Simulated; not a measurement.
# Cr3YbB, r2SCAN: a self-consistent calculation at fixed positions

Program: an electronic-structure code (development build), plane waves with its own PAW datasets. The cell is a known structure type with other elements put in, at an estimated volume. It was generated, and needn't be a real material.

## Input

Lengths are in Å, energies in eV and positions fractional. Keys for the starting density, mixing and convergence are left out.

```yaml
crystal:
  lattice:
    - [3.978447, 0.0, 0.0]
    - [0.0, 3.978447, 0.0]
    - [0.0, 0.0, 3.978447]
  atoms:
    - { symbol: Cr, position: [0.0, 0.5, 0.5] }
    - { symbol: Cr, position: [0.5, 0.0, 0.5] }
    - { symbol: Cr, position: [0.5, 0.5, 0.0] }
    - { symbol: Yb, position: [0.0, 0.0, 0.0] }
    - { symbol: B, position: [0.5, 0.5, 0.5] }
kpoints:
  mp_grid: { grid: [5, 5, 5], shift: [0.0, 0.0, 0.0] }
magnetization:
  spin_polarized: false
scf:
  occupations: { method: methfessel_paxton, width: 0.0101 }
  lower_state_search: standard
hamiltonian:
  pseudopotentials: { kind: paw }
  xc: r2scan
basis:
  ecutwfc: 500
```

## Result

- Free energy: -24107.0213 eV per cell, -4821.4043 eV per atom (its zero depends on the PAW datasets)
- Energy extrapolated to zero smearing: -24107.0213 eV per cell
- Valence electrons: 69
- k-points at the start of the run: 10
- Spin: not polarised

Electrons near each atom are the smooth valence density's integral over a sphere (radii in Å: Cr 1.40, Yb 1.40, B 1.15). The spheres may overlap, only waves up to 11 Å⁻¹ are summed, and the values aren't ionic charges.

| Atom | Electrons |
|---|---|
| Cr 1 | 13.88 |
| Cr 2 | 13.88 |
| Cr 3 | 13.88 |
| Yb 4 | 22.42 |
| B 5 | 3.68 |

Long-wave Fourier components of the smooth valence density, as its integral over the cell times exp(-iG·r), in electrons:

| h k l | d, Å | Re | Im |
|---|---|---|---|
| 0 0 1 | 3.978 | 5.94 | 0.00 |
| 0 1 0 | 3.978 | 5.94 | 0.00 |
| 1 0 0 | 3.978 | 5.94 | 0.00 |
| 0 1 1 | 2.813 | 8.14 | 0.00 |
| 0 1 -1 | 2.813 | 8.14 | 0.00 |
| 1 0 1 | 2.813 | 8.14 | 0.00 |
| 1 0 -1 | 2.813 | 8.14 | 0.00 |
| 1 1 0 | 2.813 | 8.14 | 0.00 |
| 1 -1 0 | 2.813 | 8.14 | 0.00 |
| 1 1 1 | 2.297 | 35.2 | 0.00 |
| 1 1 -1 | 2.297 | 35.2 | 0.00 |
| 1 -1 1 | 2.297 | 35.2 | 0.00 |
| 1 -1 -1 | 2.297 | 35.2 | 0.00 |
| 0 0 2 | 1.989 | 31.7 | 0.00 |

This state isn't known to be the ground state.
